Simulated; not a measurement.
# Ir3Hf, r2SCAN: a self-consistent calculation at fixed positions

Program: an electronic-structure code (development build), plane waves with its own PAW datasets. The cell matches entry 1537853 of the Crystallography Open Database, at 0.970 times its volume per atom.

## Input

Lengths are in Å, energies in eV and positions fractional. Keys for the starting density, mixing and convergence are left out.

```yaml
crystal:
  lattice:
    - [3.895636, 0.0, 0.0]
    - [0.0, 3.895636, 0.0]
    - [0.0, 0.0, 3.895636]
  atoms:
    - { symbol: Ir, position: [0.0, 0.5, 0.5] }
    - { symbol: Ir, position: [0.5, 0.0, 0.5] }
    - { symbol: Ir, position: [0.5, 0.5, 0.0] }
    - { symbol: Hf, position: [0.0, 0.0, 0.0] }
kpoints:
  mp_grid: { grid: [5, 5, 5], shift: [0.0, 0.0, 0.0] }
magnetization:
  spin_polarized: false
scf:
  occupations: { method: fermi_dirac, width: 0.018 }
  lower_state_search: "off"
hamiltonian:
  pseudopotentials: { kind: paw }
  xc: r2scan
basis:
  ecutwfc: 500
```

## Result

- Free energy: -51582.5748 eV per cell, -12895.6437 eV per atom (its zero depends on the PAW datasets)
- Energy extrapolated to zero smearing: -51582.5731 eV per cell
- Valence electrons: 77
- k-points at the start of the run: 10
- Spin: not polarised

Electrons near each atom are the smooth valence density's integral over a sphere (radii in Å: Ir 1.40, Hf 1.40). The spheres may overlap, only waves up to 11 Å⁻¹ are summed, and the values aren't ionic charges.

| Atom | Electrons |
|---|---|
| Ir 1 | 16.29 |
| Ir 2 | 16.29 |
| Ir 3 | 16.29 |
| Hf 4 | 24.41 |

Long-wave Fourier components of the smooth valence density, as its integral over the cell times exp(-iG·r), in electrons:

| h k l | d, Å | Re | Im |
|---|---|---|---|
| 0 0 1 | 3.896 | 7.88 | 0.00 |
| 0 1 0 | 3.896 | 7.88 | 0.00 |
| 1 0 0 | 3.896 | 7.88 | 0.00 |
| 0 1 1 | 2.755 | 7.27 | 0.00 |
| 0 1 -1 | 2.755 | 7.27 | 0.00 |
| 1 0 1 | 2.755 | 7.27 | 0.00 |
| 1 0 -1 | 2.755 | 7.27 | 0.00 |
| 1 1 0 | 2.755 | 7.27 | 0.00 |
| 1 -1 0 | 2.755 | 7.27 | 0.00 |
| 1 1 1 | 2.249 | 34.5 | 0.00 |
| 1 1 -1 | 2.249 | 34.5 | 0.00 |
| 1 -1 1 | 2.249 | 34.5 | 0.00 |
| 1 -1 -1 | 2.249 | 34.5 | 0.00 |
| 0 0 2 | 1.948 | 27.9 | 0.00 |

This state isn't known to be the ground state.
